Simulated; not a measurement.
# Sn2Er2Pd4, r2SCAN: a self-consistent calculation at fixed positions

Program: an electronic-structure code (development build), plane waves with its own PAW datasets. The cell is a known structure type with other elements put in, at an estimated volume. It was generated, and needn't be a real material.

## Input

Lengths are in Å, energies in eV and positions fractional. Keys for the starting density, mixing and convergence are left out.

```yaml
crystal:
  lattice:
    - [3.35952653, 3.35952653, 6.71905305]
    - [6.71905305, 3.35952653, 3.35952653]
    - [3.35952653, 6.71905305, 3.35952653]
  atoms:
    - { symbol: Sn, position: [0.25, 0.25, 0.25] }
    - { symbol: Sn, position: [0.75, 0.75, 0.75] }
    - { symbol: Er, position: [0.0, 0.0, 0.0], spin: 3.0 }
    - { symbol: Er, position: [0.5, 0.5, 0.5], spin: 3.0 }
    - { symbol: Pd, position: [0.125, 0.125, 0.125], spin: 1.0 }
    - { symbol: Pd, position: [0.625, 0.625, 0.625], spin: 1.0 }
    - { symbol: Pd, position: [0.375, 0.375, 0.375], spin: 1.0 }
    - { symbol: Pd, position: [0.875, 0.875, 0.875], spin: 1.0 }
kpoints:
  mp_grid: { grid: [5, 5, 5], shift: [0.0, 0.0, 0.0] }
magnetization:
  spin_polarized: true
scf:
  occupations: { method: fermi_dirac }
hamiltonian:
  pseudopotentials: { kind: paw }
  xc: r2scan
basis:
  ecutwfc: 500
```

## Result

- Free energy: -64226.6304 eV per cell, -8028.3288 eV per atom (its zero depends on the PAW datasets)
- Energy extrapolated to zero smearing: -64226.5442 eV per cell
- Valence electrons: 144
- k-points at the start of the run: 63 (the crystal's symmetry wasn't imposed)
- Spin: collinear
- Total spin moment of the cell: about 6.0 μB

Electrons near each atom are the smooth valence density's integral over a sphere (radii in Å: Sn 1.40, Er 1.40, Pd 1.40). The spheres may overlap, only waves up to 11 Å⁻¹ are summed, and the values aren't ionic charges. The spin moments are the program's own, from other spheres that don't overlap.

| Atom | Electrons | Spin moment, μB |
|---|---|---|
| Sn 1 | 12.31 | 0.00 |
| Sn 2 | 12.31 | 0.00 |
| Er 3 | 19.91 | 2.93 |
| Er 4 | 19.91 | 2.93 |
| Pd 5 | 17.38 | 0.00 |
| Pd 6 | 17.38 | 0.00 |
| Pd 7 | 17.38 | 0.00 |
| Pd 8 | 17.38 | 0.00 |

Long-wave Fourier components of the smooth valence density, as its integral over the cell times exp(-iG·r), in electrons:

| h k l | d, Å | Re | Im |
|---|---|---|---|
| 2 2 2 | 3.879 | 13.5 | 0.00 |
| 0 1 1 | 3.879 | 13.5 | 0.00 |
| 1 0 1 | 3.879 | 13.5 | 0.00 |
| 1 1 0 | 3.879 | 13.5 | 0.00 |
| 1 1 2 | 3.360 | -2.13 | 0.00 |
| 1 2 1 | 3.360 | -2.13 | 0.00 |
| 2 1 1 | 3.360 | -2.13 | 0.00 |
| 2 3 3 | 2.376 | 74.1 | 0.00 |
| 3 2 3 | 2.376 | 74.1 | 0.00 |
| 3 3 2 | 2.376 | 74.1 | 0.00 |
| 0 1 -1 | 2.376 | 74.1 | 0.00 |
| 1 0 -1 | 2.376 | 74.1 | 0.00 |
| 1 -1 0 | 2.376 | 74.1 | 0.00 |
| 3 4 3 | 2.026 | 9.93 | 0.00 |

This state isn't known to be the ground state. An open f shell has many self-consistent states, and a run often ends in a higher one.
